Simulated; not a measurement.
# Br6C2H2, r2SCAN: a self-consistent calculation at fixed positions

Program: an electronic-structure code (development build), plane waves with its own PAW datasets. The cell is disordered. It was generated, and needn't be a real material.

## Input

Lengths are in Å, energies in eV and positions fractional. Keys for the starting density, mixing and convergence are left out.

```yaml
crystal:
  lattice:
    - [6.66954, 0.22012, -0.349007]
    - [-1.966683, 6.712987, 0.51715]
    - [-1.533554, 0.034163, 6.022458]
  atoms:
    - { symbol: Br, position: [0.312795, 0.963781, 0.996065] }
    - { symbol: Br, position: [0.796172, 0.027978, 0.910068] }
    - { symbol: Br, position: [0.922816, 0.579101, 0.084112] }
    - { symbol: Br, position: [0.500528, 0.708301, 0.52921] }
    - { symbol: Br, position: [0.119536, 0.967923, 0.433961] }
    - { symbol: Br, position: [0.118332, 0.367663, 0.6752] }
    - { symbol: C, position: [0.577249, 0.14899, 0.428249] }
    - { symbol: C, position: [0.328161, 0.387097, 0.181666] }
    - { symbol: H, position: [0.724773, 0.780421, 0.244034] }
    - { symbol: H, position: [0.870739, 0.222848, 0.290657] }
kpoints:
  mp_grid: { grid: [3, 3, 3], shift: [0.5, 0.5, 0.5] }
magnetization:
  spin_polarized: false
scf:
  occupations: { method: fermi_dirac }
  lower_state_search: "off"
hamiltonian:
  pseudopotentials: { kind: paw }
  xc: r2scan
basis:
  ecutwfc: 500
```

## Result

- Free energy: -17271.9322 eV per cell, -1727.1932 eV per atom (its zero depends on the PAW datasets)
- Energy extrapolated to zero smearing: -17271.7415 eV per cell
- Valence electrons: 52
- k-points at the start of the run: 14
- Spin: not polarised

Electrons near each atom are the smooth valence density's integral over a sphere (radii in Å: Br 1.40, C 1.06, H 0.66). The spheres may overlap, only waves up to 11 Å⁻¹ are summed, and the values aren't ionic charges.

| Atom | Electrons |
|---|---|
| Br 1 | 5.79 |
| Br 2 | 5.79 |
| Br 3 | 5.79 |
| Br 4 | 5.78 |
| Br 5 | 5.79 |
| Br 6 | 5.80 |
| C 7 | 2.77 |
| C 8 | 2.73 |
| H 9 | 0.35 |
| H 10 | 0.37 |

Long-wave Fourier components of the smooth valence density, as its integral over the cell times exp(-iG·r), in electrons:

| h k l | d, Å | Re | Im |
|---|---|---|---|
| 0 1 0 | 6.767 | 6.27 | 0.57 |
| 1 0 0 | 6.223 | 3.05 | -4.79 |
| 0 0 1 | 5.917 | 0.21 | -1.92 |
| 1 -1 0 | 5.188 | -0.66 | 3.13 |
| 1 0 -1 | 5.023 | 4.92 | 2.15 |
| 0 1 1 | 4.635 | 2.44 | 0.78 |
| 1 -1 -1 | 4.606 | 5.05 | -4.19 |
| 0 1 -1 | 4.294 | -0.61 | -0.62 |
| 1 1 0 | 4.147 | -3.80 | -2.19 |
| 1 0 1 | 3.804 | 3.59 | 4.00 |
| 1 1 -1 | 3.632 | -6.04 | 4.53 |
| 1 -1 1 | 3.444 | -10.5 | -4.16 |
| 0 2 0 | 3.384 | 6.55 | 0.47 |
| 1 -2 0 | 3.294 | -3.21 | -4.50 |

This state isn't known to be the ground state.
